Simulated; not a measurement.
# La2Cu2Ge2, PBE: a self-consistent calculation at fixed positions

Program: an electronic-structure code (development build), plane waves with its own PAW datasets. The cell is a known structure type with other elements put in, then strained and with its atoms displaced. It was generated, and needn't be a real material.

## Input

Lengths are in Å, energies in eV and positions fractional. Keys for the starting density, mixing and convergence are left out.

```yaml
crystal:
  lattice:
    - [4.36205, 0.004183, 0.006216]
    - [-2.177402, 3.790576, -0.019528]
    - [0.011885, -0.036248, 8.184954]
  atoms:
    - { symbol: La, position: [0.998023, 0.989666, 0.002144] }
    - { symbol: La, position: [0.994793, 0.994093, 0.497424] }
    - { symbol: Cu, position: [0.330387, 0.659775, 0.252006] }
    - { symbol: Cu, position: [0.668439, 0.341219, 0.753056] }
    - { symbol: Ge, position: [0.346102, 0.670289, 0.752769] }
    - { symbol: Ge, position: [0.672949, 0.340413, 0.255221] }
kpoints:
  mp_grid: { grid: [5, 5, 3], shift: [0.5, 0.5, 0.5] }
magnetization:
  spin_polarized: false
scf:
  occupations: { method: fermi_dirac }
  lower_state_search: "off"
hamiltonian:
  pseudopotentials: { kind: paw }
  xc: pbe
basis:
  ecutwfc: 420
```

## Result

- Free energy: -34344.5210 eV per cell, -5724.0868 eV per atom (its zero depends on the PAW datasets)
- Energy extrapolated to zero smearing: -34344.4884 eV per cell
- Valence electrons: 88
- k-points at the start of the run: 38
- Spin: not polarised

Electrons near each atom are the smooth valence density's integral over a sphere (radii in Å: La 1.40, Cu 1.40, Ge 1.40). The spheres may overlap, only waves up to 11 Å⁻¹ are summed, and the values aren't ionic charges.

| Atom | Electrons |
|---|---|
| La 1 | 8.21 |
| La 2 | 8.21 |
| Cu 3 | 18.62 |
| Cu 4 | 18.60 |
| Ge 5 | 13.10 |
| Ge 6 | 13.12 |

Long-wave Fourier components of the smooth valence density, as the integral over the cell of the density times exp(-iG·r), in electrons:

| h k l | d, Å | Re | Im |
|---|---|---|---|
| 0 0 1 | 8.185 | -0.08 | -0.27 |
| 0 0 2 | 4.092 | -43.0 | 2.22 |
| 0 1 0 | 3.793 | -17.3 | 1.01 |
| 1 0 0 | 3.784 | -15.7 | 0.89 |
| 1 -1 0 | 3.778 | -14.3 | -0.15 |
| 0 1 -1 | 3.453 | -7.89 | -0.20 |
| 1 -1 1 | 3.439 | 8.73 | 0.32 |
| 1 0 -1 | 3.438 | 9.02 | 1.19 |
| 1 0 1 | 3.433 | -9.01 | -1.45 |
| 0 1 1 | 3.430 | 7.97 | 0.56 |
| 1 -1 -1 | 3.421 | -8.66 | -0.73 |
| 0 1 -2 | 2.794 | 31.2 | 0.91 |
| 1 -1 2 | 2.786 | 29.3 | -1.20 |
| 1 0 -2 | 2.781 | 30.6 | 0.53 |

This state isn't known to be the ground state.
